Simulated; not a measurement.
# Cl6Y2, r2SCAN: a self-consistent calculation at fixed positions

Program: an electronic-structure code (development build), plane waves with its own PAW datasets. The cell is a known structure type with other elements put in, at an estimated volume. It was generated, and needn't be a real material.

## Input

Lengths are in Å, energies in eV and positions fractional. Keys for the starting density, mixing and convergence are left out.

```yaml
crystal:
  lattice:
    - [3.716399, 6.436989, 0.0]
    - [-3.716399, 6.436989, 0.0]
    - [0.0, 0.0, 4.142213]
  atoms:
    - { symbol: Cl, position: [0.2971, 0.0858, 0.25] }
    - { symbol: Cl, position: [0.9142, 0.3829, 0.75] }
    - { symbol: Cl, position: [0.6171, 0.2971, 0.25] }
    - { symbol: Cl, position: [0.7029, 0.9142, 0.75] }
    - { symbol: Cl, position: [0.0858, 0.6171, 0.25] }
    - { symbol: Cl, position: [0.3829, 0.7029, 0.75] }
    - { symbol: "Y", position: [0.6667, 0.6666, 0.25] }
    - { symbol: "Y", position: [0.3334, 0.3333, 0.75] }
kpoints:
  mp_grid: { grid: [3, 3, 4], shift: [0.0, 0.0, 0.5] }
magnetization:
  spin_polarized: false
scf:
  occupations: { method: fermi_dirac, width: 0.0152 }
  lower_state_search: "off"
hamiltonian:
  pseudopotentials: { kind: paw }
  xc: r2scan
basis:
  ecutwfc: 500
```

## Result

- Free energy: -14241.2689 eV per cell, -1780.1586 eV per atom (its zero depends on the PAW datasets)
- Energy extrapolated to zero smearing: -14241.2689 eV per cell
- Valence electrons: 64
- k-points at the start of the run: 10
- Spin: not polarised

Electrons near each atom are the smooth valence density's integral over a sphere (radii in Å: Cl 1.28, Y 1.40). The spheres may overlap, only waves up to 11 Å⁻¹ are summed, and the values aren't ionic charges.

| Atom | Electrons |
|---|---|
| Cl 1 | 6.25 |
| Cl 2 | 6.25 |
| Cl 3 | 6.25 |
| Cl 4 | 6.25 |
| Cl 5 | 6.25 |
| Cl 6 | 6.25 |
| Y 7 | 8.56 |
| Y 8 | 8.56 |

Long-wave Fourier components of the smooth valence density, as the integral over the cell of the density times exp(-iG·r), in electrons:

| h k l | d, Å | Re | Im |
|---|---|---|---|
| 1 0 0 | 6.437 | -10.8 | 0.00 |
| 0 1 0 | 6.437 | -10.8 | 0.00 |
| 1 1 0 | 6.437 | -10.8 | 0.00 |
| 1 -1 0 | 3.716 | 2.20 | -0.01 |
| 2 1 0 | 3.716 | 2.20 | 0.00 |
| 1 2 0 | 3.716 | 2.20 | 0.00 |
| 0 1 1 | 3.483 | 3.47 | 0.00 |
| 0 1 -1 | 3.483 | -3.47 | 0.00 |
| 1 0 1 | 3.483 | 3.47 | 0.00 |
| 1 0 -1 | 3.483 | -3.47 | 0.00 |
| 1 1 1 | 3.483 | -3.47 | 0.00 |
| 1 1 -1 | 3.483 | 3.47 | 0.00 |
| 2 0 0 | 3.219 | -7.34 | 0.00 |
| 0 2 0 | 3.219 | -7.34 | 0.00 |

This state isn't known to be the ground state.
